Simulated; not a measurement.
# P11NaZr2Ag, r2SCAN: a self-consistent calculation at fixed positions

Program: an electronic-structure code (development build), plane waves with its own PAW datasets. The cell is a known structure type with other elements put in, at an estimated volume. It was generated, and needn't be a real material.

## Input

Lengths are in Å, energies in eV and positions fractional. Keys for the starting density, mixing and convergence are left out.

```yaml
crystal:
  lattice:
    - [8.811258, 0.0, 0.0]
    - [-0.741459, 6.388698, 0.0]
    - [-2.420315, -2.125794, 5.738138]
  atoms:
    - { symbol: P, position: [0.3462, 0.7313, 0.6012] }
    - { symbol: P, position: [0.6538, 0.2687, 0.3988] }
    - { symbol: P, position: [0.0108, 0.3366, 0.3448] }
    - { symbol: P, position: [0.9892, 0.6634, 0.6552] }
    - { symbol: Na, position: [0.0, 0.0, 0.0] }
    - { symbol: P, position: [0.5, 0.5, 0.0] }
    - { symbol: P, position: [0.3136, 0.222, 0.519] }
    - { symbol: P, position: [0.6864, 0.778, 0.481] }
    - { symbol: Zr, position: [0.2311, 0.5042, 0.7359] }
    - { symbol: Zr, position: [0.7689, 0.4958, 0.2641] }
    - { symbol: P, position: [0.1106, 0.2627, 0.8416] }
    - { symbol: P, position: [0.8894, 0.7373, 0.1584] }
    - { symbol: P, position: [0.7144, 0.204, 0.9431] }
    - { symbol: P, position: [0.2856, 0.796, 0.0569] }
    - { symbol: Ag, position: [0.5, 0.0, 0.5] }
kpoints:
  mp_grid: { grid: [3, 3, 3], shift: [0.0, 0.5, 0.5] }
magnetization:
  spin_polarized: false
scf:
  occupations: { method: fermi_dirac }
  lower_state_search: "off"
hamiltonian:
  pseudopotentials: { kind: paw }
  xc: r2scan
basis:
  ecutwfc: 500
```

## Result

- Free energy: -25815.9782 eV per cell, -1721.0652 eV per atom (its zero depends on the PAW datasets)
- Energy extrapolated to zero smearing: -25815.7946 eV per cell
- Valence electrons: 107
- k-points at the start of the run: 14
- Spin: not polarised

Electrons near each atom are the smooth valence density's integral over a sphere (radii in Å: P 1.39, Na 1.40, Zr 1.40, Ag 1.40). The spheres may overlap, only waves up to 11 Å⁻¹ are summed, and the values aren't ionic charges.

| Atom | Electrons |
|---|---|
| P 1 | 4.39 |
| P 2 | 4.39 |
| P 3 | 4.50 |
| P 4 | 4.50 |
| Na 5 | 8.62 |
| P 6 | 4.42 |
| P 7 | 4.43 |
| P 8 | 4.43 |
| Zr 9 | 11.42 |
| Zr 10 | 11.42 |
| P 11 | 4.41 |
| P 12 | 4.41 |
| P 13 | 4.38 |
| P 14 | 4.38 |
| Ag 15 | 18.48 |

Long-wave Fourier components of the smooth valence density, as its integral over the cell times exp(-iG·r), in electrons:

| h k l | d, Å | Re | Im |
|---|---|---|---|
| 1 0 0 | 7.947 | -5.96 | 0.00 |
| 1 0 -1 | 5.995 | -0.48 | 0.00 |
| 0 1 0 | 5.991 | -0.55 | 0.00 |
| 0 0 1 | 5.738 | -13.1 | 0.00 |
| 1 -1 0 | 5.467 | -13.4 | 0.00 |
| 0 1 -1 | 5.128 | -6.68 | 0.00 |
| 1 1 -1 | 4.677 | 50.6 | 0.00 |
| 1 1 0 | 4.306 | -9.31 | 0.00 |
| 2 0 -1 | 4.191 | -10.5 | 0.00 |
| 1 -1 1 | 4.016 | 4.35 | 0.00 |
| 2 0 0 | 3.973 | 5.07 | 0.00 |
| 1 0 1 | 3.935 | 41.4 | 0.00 |
| 1 -1 -1 | 3.903 | 38.7 | 0.00 |
| 2 -1 0 | 3.760 | 38.2 | 0.00 |

This state isn't known to be the ground state.
